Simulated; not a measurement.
# Pd4Th4, PBE: a self-consistent calculation at fixed positions

Program: an electronic-structure code (development build), plane waves with its own PAW datasets. The cell is strained, with displaced atoms. It was generated, and needn't be a real material.

## Input

Lengths are in Å, energies in eV and positions fractional. Keys for the starting density, mixing and convergence are left out.

```yaml
crystal:
  lattice:
    - [7.151548, 0.176829, -0.02121]
    - [0.111503, 4.638572, 0.02855]
    - [-0.017134, 0.036576, 5.839898]
  atoms:
    - { symbol: Pd, position: [0.020271, 0.262007, 0.630061] }
    - { symbol: Pd, position: [0.462932, 0.747587, 0.145519] }
    - { symbol: Pd, position: [0.492238, 0.237898, 0.824258] }
    - { symbol: Pd, position: [0.985154, 0.709314, 0.39322] }
    - { symbol: Th, position: [0.151238, 0.250819, 0.083324] }
    - { symbol: Th, position: [0.329131, 0.735848, 0.643944] }
    - { symbol: Th, position: [0.706763, 0.271679, 0.354848] }
    - { symbol: Th, position: [0.811142, 0.770776, 0.861057] }
kpoints:
  mp_grid: { grid: [3, 4, 3], shift: [0.5, 0.0, 0.5] }
magnetization:
  spin_polarized: false
scf:
  occupations: { method: fermi_dirac }
  lower_state_search: "off"
hamiltonian:
  pseudopotentials: { kind: paw }
  xc: pbe
basis:
  ecutwfc: 420
```

## Result

- Free energy: -80830.8529 eV per cell, -10103.8566 eV per atom (its zero depends on the PAW datasets)
- Energy extrapolated to zero smearing: -80830.7331 eV per cell
- Valence electrons: 120
- k-points at the start of the run: 19
- Spin: not polarised

Electrons near each atom are the smooth valence density's integral over a sphere (radii in Å: Pd 1.40, Th 1.40). The spheres may overlap, only waves up to 11 Å⁻¹ are summed, and the values aren't ionic charges.

| Atom | Electrons |
|---|---|
| Pd 1 | 17.60 |
| Pd 2 | 17.36 |
| Pd 3 | 17.49 |
| Pd 4 | 17.53 |
| Th 5 | 8.60 |
| Th 6 | 8.63 |
| Th 7 | 8.58 |
| Th 8 | 8.56 |

Long-wave Fourier components of the smooth valence density, as the integral over the cell of the density times exp(-iG·r), in electrons:

| h k l | d, Å | Re | Im |
|---|---|---|---|
| 1 0 0 | 7.145 | 2.31 | -3.29 |
| 0 0 1 | 5.840 | -4.06 | 5.60 |
| 0 1 0 | 4.634 | -4.72 | -0.39 |
| 1 0 -1 | 4.536 | -31.0 | -1.89 |
| 1 0 1 | 4.508 | -25.9 | -4.72 |
| 1 1 0 | 3.978 | -4.51 | -2.37 |
| 1 -1 0 | 3.804 | -4.70 | 2.66 |
| 0 1 1 | 3.652 | 29.9 | 3.04 |
| 0 1 -1 | 3.608 | -20.3 | -3.29 |
| 2 0 0 | 3.573 | 37.9 | 6.76 |
| 1 1 1 | 3.299 | -10.4 | -7.17 |
| 1 1 -1 | 3.276 | 0.84 | 1.64 |
| 1 -1 -1 | 3.208 | 6.83 | -1.25 |
| 1 -1 1 | 3.168 | 12.3 | 9.09 |

This state isn't known to be the ground state.
